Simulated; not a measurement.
# Zn4YAs4, PBE: a self-consistent calculation at fixed positions

Program: an electronic-structure code (development build), plane waves with its own PAW datasets. The cell is a crystal's, with a point defect. It was generated, and needn't be a real material.

## Input

Lengths are in Å, energies in eV and positions fractional. Keys for the starting density, mixing and convergence are left out.

```yaml
crystal:
  lattice:
    - [1.990486, 3.371829, -0.074272]
    - [-1.867004, 3.300536, 0.034311]
    - [-0.465737, -0.098959, 16.545869]
  atoms:
    - { symbol: Zn, position: [0.319778, 0.333997, 0.179502] }
    - { symbol: Zn, position: [0.658247, 0.676978, 0.67564] }
    - { symbol: Zn, position: [0.3333, 0.333857, 0.323949] }
    - { symbol: Zn, position: [0.668593, 0.66424, 0.827608] }
    - { symbol: "Y", position: [0.973315, 0.012131, 0.5075] }
    - { symbol: As, position: [0.31784, 0.35378, 0.605194] }
    - { symbol: As, position: [0.66586, 0.68456, 0.108075] }
    - { symbol: As, position: [0.319949, 0.330387, 0.895935] }
    - { symbol: As, position: [0.66538, 0.672688, 0.385855] }
kpoints:
  mp_grid: { grid: [5, 6, 1], shift: [0.0, 0.5, 0.5] }
magnetization:
  spin_polarized: false
scf:
  occupations: { method: gaussian, width: 0.0858 }
  lower_state_search: "off"
hamiltonian:
  pseudopotentials: { kind: paw }
  xc: pbe
basis:
  ecutwfc: 420
```

## Result

- Free energy: -36549.5583 eV per cell, -4061.0620 eV per atom (its zero depends on the PAW datasets)
- Energy extrapolated to zero smearing: -36549.5451 eV per cell
- Valence electrons: 119
- k-points at the start of the run: 15
- Spin: not polarised

Electrons near each atom are the smooth valence density's integral over a sphere (radii in Å: Zn 1.40, Y 1.40, As 1.40). The spheres may overlap, only waves up to 11 Å⁻¹ are summed, and the values aren't ionic charges.

| Atom | Electrons |
|---|---|
| Zn 1 | 11.29 |
| Zn 2 | 11.26 |
| Zn 3 | 11.38 |
| Zn 4 | 11.29 |
| Y 5 | 8.97 |
| As 6 | 14.39 |
| As 7 | 13.81 |
| As 8 | 13.84 |
| As 9 | 14.26 |

Long-wave Fourier components of the smooth valence density, as its integral over the cell times exp(-iG·r), in electrons:

| h k l | d, Å | Re | Im |
|---|---|---|---|
| 0 0 1 | 16.526 | -10.2 | -0.68 |
| 0 0 2 | 8.263 | -5.30 | -0.19 |
| 0 0 3 | 5.508 | -6.70 | 4.12 |
| 0 0 4 | 4.131 | -47.3 | -2.33 |
| 1 0 0 | 3.389 | -31.7 | -0.53 |
| 1 0 -1 | 3.356 | -1.56 | -1.41 |
| 1 1 0 | 3.334 | -35.9 | 0.58 |
| 0 0 5 | 3.305 | -6.10 | 4.09 |
| 1 0 1 | 3.285 | -9.06 | 0.52 |
| 0 1 0 | 3.283 | -32.4 | 1.18 |
| 1 1 -1 | 3.275 | -11.9 | -3.03 |
| 1 1 1 | 3.262 | -2.90 | 0.11 |
| 0 1 1 | 3.247 | -8.64 | -0.05 |
| 1 0 -2 | 3.197 | 12.4 | 1.22 |

This state isn't known to be the ground state.
